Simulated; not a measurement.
# Cs2Cl6Hg, r2SCAN: a self-consistent calculation at fixed positions

Program: an electronic-structure code (development build), plane waves with its own PAW datasets. The cell is a crystal's, with a point defect. It was generated, and needn't be a real material.

## Input

Lengths are in Å, energies in eV and positions fractional. Keys for the starting density, mixing and convergence are left out.

```yaml
crystal:
  lattice:
    - [-0.01444, 5.170212, 5.167817]
    - [5.095589, -0.012981, 5.166358]
    - [5.078214, 5.151378, 0.004394]
  atoms:
    - { symbol: Cs, position: [0.23952, 0.250559, 0.251977] }
    - { symbol: Cs, position: [0.753665, 0.750109, 0.748216] }
    - { symbol: Cl, position: [0.761661, 0.232623, 0.226907] }
    - { symbol: Cl, position: [0.243825, 0.75384, 0.221865] }
    - { symbol: Cl, position: [0.228139, 0.773175, 0.763997] }
    - { symbol: Cl, position: [0.762356, 0.222322, 0.777973] }
    - { symbol: Cl, position: [0.220844, 0.236551, 0.771487] }
    - { symbol: Cl, position: [0.76581, 0.773178, 0.234843] }
    - { symbol: Hg, position: [0.998805, 0.002387, 0.99554] }
kpoints:
  mp_grid: { grid: [3, 3, 3], shift: [0.5, 0.5, 0.0] }
magnetization:
  spin_polarized: false
scf:
  occupations: { method: fermi_dirac }
  lower_state_search: "off"
hamiltonian:
  pseudopotentials: { kind: paw }
  xc: r2scan
basis:
  ecutwfc: 500
```

## Result

- Free energy: -31711.2072 eV per cell, -3523.4675 eV per atom (its zero depends on the PAW datasets)
- Energy extrapolated to zero smearing: -31711.1093 eV per cell
- Valence electrons: 80
- k-points at the start of the run: 14
- Spin: not polarised

Electrons near each atom are the smooth valence density's integral over a sphere (radii in Å: Cs 1.40, Cl 1.28, Hg 1.40). The spheres may overlap, only waves up to 11 Å⁻¹ are summed, and the values aren't ionic charges.

| Atom | Electrons |
|---|---|
| Cs 1 | 6.68 |
| Cs 2 | 6.68 |
| Cl 3 | 6.22 |
| Cl 4 | 6.20 |
| Cl 5 | 6.23 |
| Cl 6 | 6.24 |
| Cl 7 | 6.23 |
| Cl 8 | 6.22 |
| Hg 9 | 18.92 |

Long-wave Fourier components of the smooth valence density, as its integral over the cell times exp(-iG·r), in electrons:

| h k l | d, Å | Re | Im |
|---|---|---|---|
| 1 0 0 | 5.951 | 21.5 | 0.24 |
| 0 1 0 | 5.948 | 21.3 | -0.22 |
| 1 1 1 | 5.928 | 21.8 | 0.49 |
| 0 0 1 | 5.921 | 21.9 | 0.48 |
| 1 0 1 | 5.167 | 16.1 | 1.47 |
| 1 1 0 | 5.165 | 16.2 | 0.29 |
| 0 1 1 | 5.094 | 16.1 | 0.41 |
| 2 1 1 | 3.655 | 14.0 | 0.78 |
| 0 1 -1 | 3.651 | 14.1 | -1.57 |
| 1 -1 0 | 3.639 | 13.9 | 1.54 |
| 1 2 1 | 3.628 | 14.0 | 1.48 |
| 1 0 -1 | 3.626 | 13.9 | -0.84 |
| 1 1 2 | 3.616 | 14.2 | -0.48 |
| 2 0 1 | 3.118 | 12.0 | 0.76 |

This state isn't known to be the ground state.
